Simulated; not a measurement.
# Br2F2Ba2, PBE: a self-consistent calculation at fixed positions

Program: an electronic-structure code (development build), plane waves with its own PAW datasets. The cell is a known structure type with other elements put in, then strained and with its atoms displaced. It was generated, and needn't be a real material.

## Input

Lengths are in Å, energies in eV and positions fractional. Keys for the starting density, mixing and convergence are left out.

```yaml
crystal:
  lattice:
    - [4.414027, 0.105176, -0.097399]
    - [0.105176, 4.372085, 0.012178]
    - [-0.159869, 0.019988, 7.262782]
  atoms:
    - { symbol: Br, position: [0.202139, 0.255716, 0.684541] }
    - { symbol: Br, position: [0.740447, 0.689283, 0.308829] }
    - { symbol: F, position: [0.78166, 0.142935, 0.001263] }
    - { symbol: F, position: [0.335928, 0.760814, 0.009606] }
    - { symbol: Ba, position: [0.1992, 0.169944, 0.226381] }
    - { symbol: Ba, position: [0.680593, 0.808391, 0.789444] }
kpoints:
  mp_grid: { grid: [4, 4, 3], shift: [0.0, 0.5, 0.5] }
magnetization:
  spin_polarized: false
scf:
  occupations: { method: fermi_dirac }
  lower_state_search: "off"
hamiltonian:
  pseudopotentials: { kind: paw }
  xc: pbe
basis:
  ecutwfc: 420
```

## Result

- Free energy: -19093.0152 eV per cell, -3182.1692 eV per atom (its zero depends on the PAW datasets)
- Energy extrapolated to zero smearing: -19093.0152 eV per cell
- Valence electrons: 48
- k-points at the start of the run: 24
- Spin: not polarised

Electrons near each atom are the smooth valence density's integral over a sphere (radii in Å: Br 1.40, F 0.96, Ba 1.40). The spheres may overlap, only waves up to 11 Å⁻¹ are summed, and the values aren't ionic charges.

| Atom | Electrons |
|---|---|
| Br 1 | 6.20 |
| Br 2 | 6.20 |
| F 3 | 6.77 |
| F 4 | 6.74 |
| Ba 5 | 7.43 |
| Ba 6 | 7.56 |

Long-wave Fourier components of the smooth valence density, as its integral over the cell times exp(-iG·r), in electrons:

| h k l | d, Å | Re | Im |
|---|---|---|---|
| 0 0 1 | 7.257 | 12.1 | -0.68 |
| 1 0 0 | 4.407 | -1.52 | 0.77 |
| 0 1 0 | 4.368 | 7.28 | 1.43 |
| 1 0 -1 | 3.843 | -0.82 | 3.31 |
| 0 1 1 | 3.754 | 4.55 | 2.67 |
| 0 1 -1 | 3.731 | 6.66 | 1.44 |
| 1 0 1 | 3.695 | -4.33 | -0.76 |
| 0 0 2 | 3.629 | -2.09 | -0.20 |
| 1 1 0 | 3.180 | -2.77 | -5.96 |
| 1 -1 0 | 3.030 | 3.05 | 8.69 |
| 1 1 -1 | 2.942 | 13.1 | 1.09 |
| 1 1 1 | 2.884 | 7.49 | -1.69 |
| 1 0 -2 | 2.864 | 4.47 | 2.05 |
| 1 -1 -1 | 2.832 | -5.10 | 7.59 |

This state isn't known to be the ground state.
